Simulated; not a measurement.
# RbCd4As3, a composed functional: a self-consistent calculation at fixed positions

Program: an electronic-structure code (development build), plane waves with its own PAW datasets. The cell is disordered. It was generated, and needn't be a real material.

## Input

Lengths are in Å, energies in eV and positions fractional. Keys for the starting density, mixing and convergence are left out.

```yaml
crystal:
  lattice:
    - [5.94481, 1.22168, -0.406487]
    - [0.59901, 6.210123, -0.287726]
    - [-0.71125, 0.686313, 6.294313]
  atoms:
    - { symbol: Rb, position: [0.470145, 0.069454, 0.336732] }
    - { symbol: Cd, position: [0.37477, 0.802204, 0.874043] }
    - { symbol: Cd, position: [0.422732, 0.314578, 0.816506] }
    - { symbol: Cd, position: [0.739448, 0.496091, 0.283599] }
    - { symbol: Cd, position: [0.845463, 0.576861, 0.750029] }
    - { symbol: As, position: [0.932915, 0.102019, 0.077296] }
    - { symbol: As, position: [0.945991, 0.117173, 0.652819] }
    - { symbol: As, position: [0.130766, 0.599564, 0.147788] }
kpoints:
  mp_grid: { grid: [3, 3, 3], shift: [0.5, 0.5, 0.0] }
magnetization:
  spin_polarized: false
scf:
  occupations: { method: fermi_dirac }
  lower_state_search: "off"
hamiltonian:
  pseudopotentials: { kind: paw }
  xc: { exchange: r2scan, correlation: pbe }
basis:
  ecutwfc: 500
```

## Result

- Free energy: -50939.3984 eV per cell, -6367.4248 eV per atom (its zero depends on the PAW datasets)
- Energy extrapolated to zero smearing: -50939.3320 eV per cell
- Valence electrons: 134
- k-points at the start of the run: 14
- Spin: not polarised

Electrons near each atom are the smooth valence density's integral over a sphere (radii in Å: Rb 1.40, Cd 1.40, As 1.40). The spheres may overlap, only waves up to 11 Å⁻¹ are summed, and the values aren't ionic charges.

| Atom | Electrons |
|---|---|
| Rb 1 | 7.51 |
| Cd 2 | 18.62 |
| Cd 3 | 18.58 |
| Cd 4 | 18.61 |
| Cd 5 | 18.59 |
| As 6 | 13.80 |
| As 7 | 13.85 |
| As 8 | 13.80 |

Long-wave Fourier components of the smooth valence density, as its integral over the cell times exp(-iG·r), in electrons:

| h k l | d, Å | Re | Im |
|---|---|---|---|
| 0 0 1 | 6.263 | 24.7 | 17.4 |
| 0 1 0 | 5.934 | -18.7 | -3.76 |
| 1 0 0 | 5.718 | 7.51 | 10.3 |
| 1 1 0 | 4.950 | 9.03 | -16.6 |
| 1 0 -1 | 4.652 | -11.0 | -8.98 |
| 0 1 1 | 4.545 | 0.82 | 14.4 |
| 0 1 -1 | 4.103 | -2.34 | 2.93 |
| 1 1 -1 | 4.018 | 9.03 | 8.54 |
| 1 0 1 | 3.894 | 5.60 | -24.8 |
| 1 1 1 | 3.761 | 10.4 | 4.02 |
| 1 -1 0 | 3.600 | -7.15 | -13.7 |
| 1 -1 -1 | 3.385 | -7.18 | -2.92 |
| 0 0 2 | 3.131 | -38.5 | 5.41 |
| 1 2 0 | 3.045 | 41.0 | -11.9 |

This state isn't known to be the ground state.
